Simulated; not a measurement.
# BiKO6Li6, PBE: a self-consistent calculation at fixed positions

Program: an electronic-structure code (development build), plane waves with its own PAW datasets. The cell matches entry 1559515 of the Crystallography Open Database, at 0.990 times its volume per atom.

## Input

Lengths are in Å, energies in eV and positions fractional. Keys for the starting density, mixing and convergence are left out.

```yaml
crystal:
  lattice:
    - [4.193532, 2.421137, 2.42297]
    - [-4.193532, 2.421137, 2.42297]
    - [0.0, -4.842274, 2.42297]
  atoms:
    - { symbol: Bi, position: [0.0, 0.0, 0.0] }
    - { symbol: K, position: [0.5, 0.5, 0.5] }
    - { symbol: O, position: [0.2781, 0.9103, 0.2781] }
    - { symbol: O, position: [0.2781, 0.2781, 0.9103] }
    - { symbol: O, position: [0.9103, 0.2781, 0.2781] }
    - { symbol: O, position: [0.7219, 0.0897, 0.7219] }
    - { symbol: O, position: [0.0897, 0.7219, 0.7219] }
    - { symbol: O, position: [0.7219, 0.7219, 0.0897] }
    - { symbol: Li, position: [0.6549, 0.3451, 0.0] }
    - { symbol: Li, position: [1.0, 0.6549, 0.3451] }
    - { symbol: Li, position: [0.3451, 0.0, 0.6549] }
    - { symbol: Li, position: [0.3451, 0.6549, 0.0] }
    - { symbol: Li, position: [0.0, 0.3451, 0.6549] }
    - { symbol: Li, position: [0.6549, 0.0, 0.3451] }
kpoints:
  mp_grid: { grid: [4, 4, 4], shift: [0.0, 0.0, 0.0] }
magnetization:
  spin_polarized: false
scf:
  occupations: { method: fermi_dirac }
  lower_state_search: "off"
hamiltonian:
  pseudopotentials: { kind: paw }
  xc: pbe
basis:
  ecutwfc: 420
```

## Result

- Free energy: -18575.8112 eV per cell, -1326.8437 eV per atom (its zero depends on the PAW datasets)
- Energy extrapolated to zero smearing: -18575.8112 eV per cell
- Valence electrons: 78
- k-points at the start of the run: 13
- Spin: not polarised

Electrons near each atom are the smooth valence density's integral over a sphere (radii in Å: Bi 1.40, K 1.40, O 0.95, Li 1.40). The spheres may overlap, only waves up to 11 Å⁻¹ are summed, and the values aren't ionic charges.

| Atom | Electrons |
|---|---|
| Bi 1 | 13.18 |
| K 2 | 7.86 |
| O 3 | 5.70 |
| O 4 | 5.70 |
| O 5 | 5.70 |
| O 6 | 5.70 |
| O 7 | 5.70 |
| O 8 | 5.70 |
| Li 9 | 3.84 |
| Li 10 | 3.84 |
| Li 11 | 3.84 |
| Li 12 | 3.84 |
| Li 13 | 3.84 |
| Li 14 | 3.84 |

Long-wave Fourier components of the smooth valence density, as its integral over the cell times exp(-iG·r), in electrons:

| h k l | d, Å | Re | Im |
|---|---|---|---|
| 0 0 1 | 5.138 | 9.38 | 0.00 |
| 0 1 0 | 5.138 | 9.38 | 0.00 |
| 1 0 0 | 5.138 | 9.38 | 0.00 |
| 0 1 -1 | 4.194 | 6.21 | 0.00 |
| 1 0 -1 | 4.194 | 6.21 | 0.00 |
| 1 -1 0 | 4.194 | 6.21 | 0.00 |
| 0 1 1 | 3.250 | 11.5 | 0.00 |
| 1 0 1 | 3.250 | 11.5 | 0.00 |
| 1 1 0 | 3.250 | 11.5 | 0.00 |
| 1 -1 1 | 3.249 | 14.5 | 0.00 |
| 1 -1 -1 | 3.249 | 14.5 | 0.00 |
| 1 1 -1 | 3.249 | 14.5 | 0.00 |
| 0 1 -2 | 2.568 | -11.8 | 0.00 |
| 0 2 -1 | 2.568 | -11.8 | 0.00 |

This state isn't known to be the ground state.
